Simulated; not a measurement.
# CsGdS2, PBE with spin-orbit coupling: a self-consistent calculation at fixed positions

Program: an electronic-structure code (development build), plane waves with its own PAW datasets. The cell is a known structure type with other elements put in, at an estimated volume. It was generated, and needn't be a real material.

## Input

Lengths are in Å, energies in eV and positions fractional. Keys for the starting density, mixing and convergence are left out.

```yaml
crystal:
  lattice:
    - [4.189198, 0.0, 0.0]
    - [-2.094599, 3.627963, 0.0]
    - [-2.094599, 1.209325, 7.795721]
  atoms:
    - { symbol: Cs, position: [0.0, 0.0, 0.0] }
    - { symbol: Gd, position: [0.5, 0.5, 0.5], spin: 7, spin_axis: [-0.25662, 0.14816, 0.95509] }
    - { symbol: S, position: [0.2324, 0.7676, 0.6972] }
    - { symbol: S, position: [0.7676, 0.2324, 0.3028] }
kpoints:
  mp_grid: { grid: [5, 5, 3], shift: [0.5, 0.5, 0.5] }
magnetization:
  noncollinear: true
  spin_orbit: true
scf:
  occupations: { method: fermi_dirac }
hamiltonian:
  pseudopotentials: { kind: paw_fr }
  xc: pbe
basis:
  ecutwfc: 420
```

## Result

- Free energy: -16828.7854 eV per cell, -4207.1964 eV per atom (its zero depends on the PAW datasets)
- Energy extrapolated to zero smearing: -16828.7852 eV per cell
- Valence electrons: 39
- k-points at the start of the run: 38
- Spin: spinor wavefunctions
- Total spin moment of the cell: about (-1.8, 1.0, 6.6) μB

Electrons near each atom are the smooth valence density's integral over a sphere (radii in Å: Cs 1.40, Gd 1.40, S 1.32). The spheres may overlap, only waves up to 11 Å⁻¹ are summed, and the values aren't ionic charges. The spin moments are the program's own, under a smooth weight round each atom that overlaps its neighbours', so an atom can show some of a neighbour's spin and they needn't add up to the total.

| Atom | Electrons | Spin moment (x, y, z), μB |
|---|---|---|
| Cs 1 | 6.72 | 0.00, 0.00, 0.00 |
| Gd 2 | 15.57 | -1.69, 0.98, 6.30 |
| S 3 | 5.35 | 0.00, 0.00, 0.00 |
| S 4 | 5.35 | 0.00, 0.00, 0.00 |

Long-wave Fourier components of the smooth valence density, as its integral over the cell times exp(-iG·r), in electrons:

| h k l | d, Å | Re | Im |
|---|---|---|---|
| 0 0 1 | 7.796 | -12.3 | 0.00 |
| 0 0 2 | 3.898 | 11.0 | 0.00 |
| 0 1 0 | 3.585 | -6.94 | 0.00 |
| 1 0 0 | 3.585 | -6.94 | 0.00 |
| 1 -1 -1 | 3.585 | -6.94 | 0.00 |
| 0 1 1 | 3.465 | 8.90 | 0.00 |
| 1 0 -1 | 3.465 | 8.90 | 0.00 |
| 1 -1 0 | 3.465 | 8.90 | 0.00 |
| 0 1 -1 | 3.083 | 18.9 | 0.00 |
| 1 0 1 | 3.083 | 18.9 | 0.00 |
| 1 -1 -2 | 3.083 | 18.9 | 0.00 |
| 0 1 2 | 2.867 | -4.68 | 0.00 |
| 1 0 -2 | 2.867 | -4.68 | 0.00 |
| 1 -1 1 | 2.867 | -4.68 | 0.00 |

This state isn't known to be the ground state.
